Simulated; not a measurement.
# As2SIn2, PBE: a self-consistent calculation at fixed positions

Program: an electronic-structure code (development build), plane waves with its own PAW datasets. The cell is a known structure type with other elements put in, at an estimated volume. It was generated, and needn't be a real material.

## Input

Lengths are in Å, energies in eV and positions fractional. Keys for the starting density, mixing and convergence are left out.

```yaml
crystal:
  lattice:
    - [4.365249, 0.0, 0.0]
    - [-2.182624, 3.780419, 0.0]
    - [0.0, 0.0, 7.352329]
  atoms:
    - { symbol: As, position: [0.3333, 0.6667, 0.2583] }
    - { symbol: As, position: [0.6667, 0.3333, 0.7417] }
    - { symbol: S, position: [0.0, 0.0, 0.0] }
    - { symbol: In, position: [0.3333, 0.6667, 0.6303] }
    - { symbol: In, position: [0.6667, 0.3333, 0.3697] }
kpoints:
  mp_grid: { grid: [5, 5, 3], shift: [0.0, 0.0, 0.5] }
magnetization:
  spin_polarized: false
scf:
  occupations: { method: methfessel_paxton, width: 0.0458 }
  lower_state_search: "off"
hamiltonian:
  pseudopotentials: { kind: paw }
  xc: pbe
basis:
  ecutwfc: 420
```

## Result

- Free energy: -21808.2245 eV per cell, -4361.6449 eV per atom (its zero depends on the PAW datasets)
- Energy extrapolated to zero smearing: -21808.2235 eV per cell
- Valence electrons: 62
- k-points at the start of the run: 24
- Spin: not polarised

Electrons near each atom are the smooth valence density's integral over a sphere (radii in Å: As 1.40, S 1.32, In 1.40). The spheres may overlap, only waves up to 11 Å⁻¹ are summed, and the values aren't ionic charges.

| Atom | Electrons |
|---|---|
| As 1 | 13.99 |
| As 2 | 13.99 |
| S 3 | 4.95 |
| In 4 | 11.55 |
| In 5 | 11.55 |

Long-wave Fourier components of the smooth valence density, as its integral over the cell times exp(-iG·r), in electrons:

| h k l | d, Å | Re | Im |
|---|---|---|---|
| 0 0 1 | 7.352 | -12.0 | 0.00 |
| 0 1 0 | 3.780 | -16.8 | 0.00 |
| 1 0 0 | 3.780 | -16.8 | 0.00 |
| 1 -1 0 | 3.780 | -16.8 | 0.00 |
| 0 0 2 | 3.676 | -20.1 | 0.00 |
| 0 1 1 | 3.362 | 17.5 | 0.00 |
| 0 1 -1 | 3.362 | 1.18 | 0.00 |
| 1 0 1 | 3.362 | 1.18 | 0.00 |
| 1 0 -1 | 3.362 | 17.5 | 0.00 |
| 1 -1 1 | 3.362 | 17.5 | 0.00 |
| 1 -1 -1 | 3.362 | 1.19 | 0.00 |
| 0 1 2 | 2.635 | 21.2 | 0.00 |
| 0 1 -2 | 2.635 | 1.63 | 0.00 |
| 1 0 2 | 2.635 | 1.63 | 0.00 |

This state isn't known to be the ground state.
